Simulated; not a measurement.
# NaCl, a composed functional: a self-consistent calculation at fixed positions

Program: an electronic-structure code (development build), plane waves with its own PAW datasets. The cell matches entry 1000041 of the Crystallography Open Database, at 1.005 times its volume per atom.

## Input

Lengths are in Å, energies in eV and positions fractional. Keys for the starting density, mixing and convergence are left out.

```yaml
crystal:
  lattice:
    - [0.0, 2.81493455, 2.81493455]
    - [2.81493455, 0.0, 2.81493455]
    - [2.81493455, 2.81493455, 0.0]
  atoms:
    - { symbol: Na, position: [0.0, 0.0, 0.0] }
    - { symbol: Cl, position: [0.5, 0.5, 0.5] }
kpoints:
  mp_grid: { grid: [6, 6, 6], shift: [0.0, 0.0, 0.0] }
magnetization:
  spin_polarized: false
scf:
  occupations: { method: gaussian, width: 0.2492 }
  lower_state_search: "off"
hamiltonian:
  pseudopotentials: { kind: paw }
  xc: { exchange: { b88: 0.77, rpbe: 0.23 }, correlation: pbe }
basis:
  ecutwfc: 420
```

## Result

- Free energy: -2575.4786 eV per cell, -1287.7393 eV per atom (its zero depends on the PAW datasets)
- Energy extrapolated to zero smearing: -2575.4786 eV per cell
- Valence electrons: 16
- k-points at the start of the run: 16
- Spin: not polarised

Electrons near each atom are the smooth valence density's integral over a sphere (radii in Å: Na 1.40, Cl 1.28). The spheres may overlap, only waves up to 11 Å⁻¹ are summed, and the values aren't ionic charges.

| Atom | Electrons |
|---|---|
| Na 1 | 8.25 |
| Cl 2 | 6.27 |

Long-wave Fourier components of the smooth valence density, as its integral over the cell times exp(-iG·r), in electrons:

| h k l | d, Å | Re | Im |
|---|---|---|---|
| 0 0 1 | 3.250 | 2.89 | 0.00 |
| 0 1 0 | 3.250 | 2.89 | 0.00 |
| 1 0 0 | 3.250 | 2.89 | 0.00 |
| 1 1 1 | 3.250 | 2.89 | 0.00 |
| 0 1 1 | 2.815 | 9.71 | 0.00 |
| 1 0 1 | 2.815 | 9.71 | 0.00 |
| 1 1 0 | 2.815 | 9.71 | 0.00 |
| 1 2 1 | 1.990 | 6.66 | 0.00 |
| 2 1 1 | 1.990 | 6.66 | 0.00 |
| 0 1 -1 | 1.990 | 6.66 | 0.00 |
| 1 0 -1 | 1.990 | 6.66 | 0.00 |
| 1 1 2 | 1.990 | 6.66 | 0.00 |
| 1 -1 0 | 1.990 | 6.66 | 0.00 |
| 0 1 2 | 1.698 | 3.99 | 0.00 |

This state isn't known to be the ground state.
